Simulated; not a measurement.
# Zn2Te2Ca, r2SCAN: a self-consistent calculation at fixed positions

Program: an electronic-structure code (development build), plane waves with its own PAW datasets. The cell is a known structure type with other elements put in, at an estimated volume, with no exact symmetry. It was generated, and needn't be a real material.

## Input

Lengths are in Å, energies in eV and positions fractional. Keys for the starting density, mixing and convergence are left out.

```yaml
crystal:
  lattice:
    - [2.24065082, 3.95058114, -0.06575042]
    - [-2.4581972, 4.07618148, -0.18059431]
    - [0.19442056, -0.24077856, 7.63760339]
  atoms:
    - { symbol: Zn, position: [0.349806, 0.297185, 0.623076] }
    - { symbol: Zn, position: [0.623868, 0.66594, 0.352417] }
    - { symbol: Te, position: [0.322961, 0.348852, 0.262219] }
    - { symbol: Te, position: [0.675049, 0.67362, 0.727171] }
    - { symbol: Ca, position: [0.001322, 0.041615, 0.008581] }
kpoints:
  mp_grid: { grid: [5, 4, 3], shift: [0.0, 0.5, 0.5] }
magnetization:
  spin_polarized: false
scf:
  occupations: { method: cold, width: 0.1717 }
  lower_state_search: "off"
hamiltonian:
  pseudopotentials: { kind: paw }
  xc: r2scan
basis:
  ecutwfc: 500
```

## Result

- Free energy: -22464.6370 eV per cell, -4492.9274 eV per atom (its zero depends on the PAW datasets)
- Energy extrapolated to zero smearing: -22464.6360 eV per cell
- Valence electrons: 66
- k-points at the start of the run: 30
- Spin: not polarised

Electrons near each atom are the smooth valence density's integral over a sphere (radii in Å: Zn 1.40, Te 1.40, Ca 1.40). The spheres may overlap, only waves up to 11 Å⁻¹ are summed, and the values aren't ionic charges.

| Atom | Electrons |
|---|---|
| Zn 1 | 11.10 |
| Zn 2 | 11.18 |
| Te 3 | 14.21 |
| Te 4 | 14.13 |
| Ca 5 | 8.31 |

Long-wave Fourier components of the smooth valence density, as its integral over the cell times exp(-iG·r), in electrons:

| h k l | d, Å | Re | Im |
|---|---|---|---|
| 0 0 1 | 7.620 | -9.21 | -1.73 |
| 0 1 0 | 4.141 | -13.4 | -1.80 |
| 1 1 0 | 4.003 | -13.9 | -2.68 |
| 1 0 0 | 3.959 | -16.1 | -1.17 |
| 0 0 2 | 3.810 | -17.9 | -2.57 |
| 0 1 -1 | 3.755 | 18.4 | -3.73 |
| 1 1 -1 | 3.635 | 6.84 | 2.47 |
| 0 1 1 | 3.532 | 6.11 | 1.99 |
| 1 0 1 | 3.528 | 6.32 | 1.81 |
| 1 0 -1 | 3.498 | 23.6 | -0.28 |
| 1 1 1 | 3.459 | 17.9 | -4.50 |
| 0 1 -2 | 2.912 | 27.2 | -2.25 |
| 1 1 -2 | 2.847 | 3.95 | -3.10 |
| 1 0 2 | 2.759 | 5.67 | -2.32 |

This state isn't known to be the ground state.
